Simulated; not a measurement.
# Fe2O2Br2, r2SCAN0: a self-consistent calculation at fixed positions

Program: an electronic-structure code (development build), plane waves with its own PAW datasets. The cell is a known structure type with other elements put in, at an estimated volume. It was generated, and needn't be a real material.

## Input

Lengths are in Å, energies in eV and positions fractional. Keys for the starting density, mixing and convergence are left out.

```yaml
crystal:
  lattice:
    - [3.788459, 0.0, 0.0]
    - [0.0, 3.392051, 0.0]
    - [0.0, 0.0, 8.455037]
  atoms:
    - { symbol: Fe, position: [0.25, 0.25, 0.104], spin: 4.0 }
    - { symbol: Fe, position: [0.75, 0.75, 0.896], spin: 4.0 }
    - { symbol: O, position: [0.25, 0.75, 0.963], spin: 0.0 }
    - { symbol: O, position: [0.75, 0.25, 0.037], spin: 0.0 }
    - { symbol: Br, position: [0.25, 0.75, 0.328], spin: 0.0 }
    - { symbol: Br, position: [0.75, 0.25, 0.672], spin: 0.0 }
kpoints:
  mp_grid: { grid: [5, 5, 2], shift: [0, 0, 0] }
magnetization:
  spin_polarized: true
scf:
  occupations: { method: fermi_dirac }
hamiltonian:
  pseudopotentials: { kind: paw }
  xc: r2scan0
basis:
  ecutwfc: 500
```

## Result

- Free energy: -15692.1735 eV per cell, -2615.3622 eV per atom (its zero depends on the PAW datasets)
- Energy extrapolated to zero smearing: -15692.1735 eV per cell
- Valence electrons: 58
- k-points at the start of the run: 18
- Spin: collinear
- Total spin moment of the cell: about 10.0 μB

Electrons near each atom are the smooth valence density's integral over a sphere (radii in Å: Fe 1.40, O 0.95, Br 1.40). The spheres may overlap, only waves up to 11 Å⁻¹ are summed, and the values aren't ionic charges. The spin moments are the program's own, from other spheres that don't overlap.

| Atom | Electrons | Spin moment, μB |
|---|---|---|
| Fe 1 | 15.43 | 4.04 |
| Fe 2 | 15.43 | 4.04 |
| O 3 | 5.82 | 0.40 |
| O 4 | 5.82 | 0.40 |
| Br 5 | 6.15 | 0.20 |
| Br 6 | 6.15 | 0.20 |

Long-wave Fourier components of the smooth valence density, as its integral over the cell times exp(-iG·r), in electrons:

| h k l | d, Å | Re | Im |
|---|---|---|---|
| 0 0 1 | 8.455 | 29.2 | 0.00 |
| 0 0 2 | 4.228 | 11.0 | 0.00 |
| 1 0 1 | 3.457 | -18.5 | 0.00 |
| 1 0 -1 | 3.457 | 18.5 | 0.00 |
| 0 1 1 | 3.148 | -10.4 | 0.00 |
| 0 1 -1 | 3.148 | 10.4 | 0.00 |
| 1 0 2 | 2.821 | -12.7 | 0.00 |
| 1 0 -2 | 2.821 | 12.7 | 0.00 |
| 0 0 3 | 2.818 | 3.58 | 0.00 |
| 0 1 2 | 2.646 | -27.2 | 0.00 |
| 0 1 -2 | 2.646 | 27.2 | 0.00 |
| 1 1 0 | 2.527 | -8.16 | 0.00 |
| 1 -1 0 | 2.527 | 8.16 | 0.00 |
| 1 1 1 | 2.421 | -9.52 | 0.00 |

This state isn't known to be the ground state. A hybrid can settle in a wrong state on a partly filled d or f shell, so these values are doubtful.
